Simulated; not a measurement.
# O4Sr2RuN, PBE: a self-consistent calculation at fixed positions

Program: an electronic-structure code (development build), plane waves with its own PAW datasets. The cell is a crystal's, with a point defect. It was generated, and needn't be a real material.

## Input

Lengths are in Å, energies in eV and positions fractional. Keys for the starting density, mixing and convergence are left out.

```yaml
crystal:
  lattice:
    - [-0.005086, 3.982786, -0.006594]
    - [3.987791, -0.005086, -0.001279]
    - [1.993451, 1.999663, -6.521483]
  atoms:
    - { symbol: O, position: [0.999887, 0.504181, 0.000134] }
    - { symbol: O, position: [0.50985, 0.001381, 0.99694] }
    - { symbol: Sr, position: [0.350106, 0.347327, 0.290834] }
    - { symbol: Sr, position: [0.646894, 0.641497, 0.709717] }
    - { symbol: Ru, position: [0.016024, 0.009303, 0.00474] }
    - { symbol: O, position: [0.167158, 0.175664, 0.6586] }
    - { symbol: O, position: [0.836826, 0.834865, 0.321907] }
    - { symbol: "N", position: [0.460776, 0.781344, 0.428389] }
kpoints:
  mp_grid: { grid: [5, 5, 3], shift: [0.5, 0.5, 0.0] }
magnetization:
  spin_polarized: false
scf:
  occupations: { method: fermi_dirac }
  lower_state_search: "off"
hamiltonian:
  pseudopotentials: { kind: paw }
  xc: pbe
basis:
  ecutwfc: 420
```

## Result

- Free energy: -15620.6020 eV per cell, -1952.5753 eV per atom (its zero depends on the PAW datasets)
- Energy extrapolated to zero smearing: -15620.5067 eV per cell
- Valence electrons: 65
- k-points at the start of the run: 38
- Spin: not polarised

Electrons near each atom are the smooth valence density's integral over a sphere (radii in Å: O 0.95, Sr 1.40, Ru 1.40, N 1.02). The spheres may overlap, only waves up to 11 Å⁻¹ are summed, and the values aren't ionic charges.

| Atom | Electrons |
|---|---|
| O 1 | 5.70 |
| O 2 | 5.69 |
| Sr 3 | 8.28 |
| Sr 4 | 8.17 |
| Ru 5 | 15.50 |
| O 6 | 5.53 |
| O 7 | 5.73 |
| N 8 | 4.99 |

Long-wave Fourier components of the smooth valence density, as its integral over the cell times exp(-iG·r), in electrons:

| h k l | d, Å | Re | Im |
|---|---|---|---|
| 0 0 1 | 6.518 | 11.6 | -2.53 |
| 0 1 1 | 3.814 | 10.2 | -4.65 |
| 0 1 0 | 3.813 | 9.72 | 2.79 |
| 1 0 1 | 3.812 | 11.7 | 1.75 |
| 1 0 0 | 3.805 | 5.39 | -2.28 |
| 0 0 2 | 3.259 | 7.98 | 1.57 |
| 1 0 2 | 2.941 | 7.47 | -5.28 |
| 0 1 2 | 2.939 | 6.68 | 1.19 |
| 0 1 -1 | 2.937 | 6.96 | -1.81 |
| 1 0 -1 | 2.931 | 12.4 | 0.01 |
| 1 -1 0 | 2.822 | 16.1 | 2.53 |
| 1 1 1 | 2.814 | 15.8 | 1.89 |
| 1 -1 1 | 2.591 | -3.57 | -2.56 |
| 1 -1 -1 | 2.588 | -5.38 | -2.77 |

This state isn't known to be the ground state.
